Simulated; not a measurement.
# Pd3Ta, PBE with spin-orbit coupling: a self-consistent calculation at fixed positions

Program: an electronic-structure code (development build), plane waves with its own PAW datasets. The cell is strained, with displaced atoms. It was generated, and needn't be a real material.

## Input

Lengths are in Å, energies in eV and positions fractional. Keys for the starting density, mixing and convergence are left out.

```yaml
crystal:
  lattice:
    - [0.007532, 3.868926, 0.001014]
    - [3.878584, 0.007532, -0.004353]
    - [1.947533, 1.937187, -3.976056]
  atoms:
    - { symbol: Pd, position: [0.766057, 0.249153, 0.514035], spin: 1, spin_axis: [0.40299, 0.40085, -0.82275] }
    - { symbol: Pd, position: [0.230152, 0.783576, 0.511282], spin: 1, spin_axis: [0.40299, 0.40085, -0.82275] }
    - { symbol: Ta, position: [0.974205, 0.014107, 0.01131] }
    - { symbol: Pd, position: [0.515404, 0.495518, 0.96548], spin: 1, spin_axis: [0.40299, 0.40085, -0.82275] }
kpoints:
  mp_grid: { grid: [5, 5, 5], shift: [0.5, 0.5, 0.5] }
magnetization:
  noncollinear: true
  spin_orbit: true
scf:
  occupations: { method: fermi_dirac }
hamiltonian:
  pseudopotentials: { kind: paw_fr }
  xc: pbe
basis:
  ecutwfc: 420
```

## Result

- Free energy: -30880.9371 eV per cell, -7720.2343 eV per atom (its zero depends on the PAW datasets)
- Energy extrapolated to zero smearing: -30880.9065 eV per cell
- Valence electrons: 67
- k-points at the start of the run: 125
- Spin: spinor wavefunctions, with every site's spin moment under 0.01 μB

Electrons near each atom are the smooth valence density's integral over a sphere (radii in Å: Pd 1.40, Ta 1.40). The spheres may overlap, only waves up to 11 Å⁻¹ are summed, and the values aren't ionic charges.

| Atom | Electrons |
|---|---|
| Pd 1 | 17.62 |
| Pd 2 | 17.61 |
| Ta 3 | 11.19 |
| Pd 4 | 17.64 |

Long-wave Fourier components of the smooth valence density, as the integral over the cell of the density times exp(-iG·r), in electrons:

| h k l | d, Å | Re | Im |
|---|---|---|---|
| 0 0 1 | 3.974 | -5.67 | 4.59 |
| 0 1 1 | 3.489 | -7.57 | -3.90 |
| 0 1 0 | 3.483 | -2.57 | -1.36 |
| 1 0 0 | 3.479 | -2.45 | 2.51 |
| 1 0 1 | 3.478 | -8.39 | -0.62 |
| 1 1 1 | 2.744 | -4.77 | 5.27 |
| 1 -1 0 | 2.734 | -4.57 | -2.30 |
| 1 1 2 | 2.260 | 29.3 | -1.49 |
| 1 1 0 | 2.257 | 30.3 | -1.85 |
| 1 -1 -1 | 2.255 | 28.9 | 1.72 |
| 1 -1 1 | 2.250 | 29.7 | 2.14 |
| 0 1 2 | 2.190 | -2.09 | -5.08 |
| 1 0 -1 | 2.187 | -5.73 | 3.36 |
| 1 0 2 | 2.186 | -1.71 | -2.97 |

This state isn't known to be the ground state.
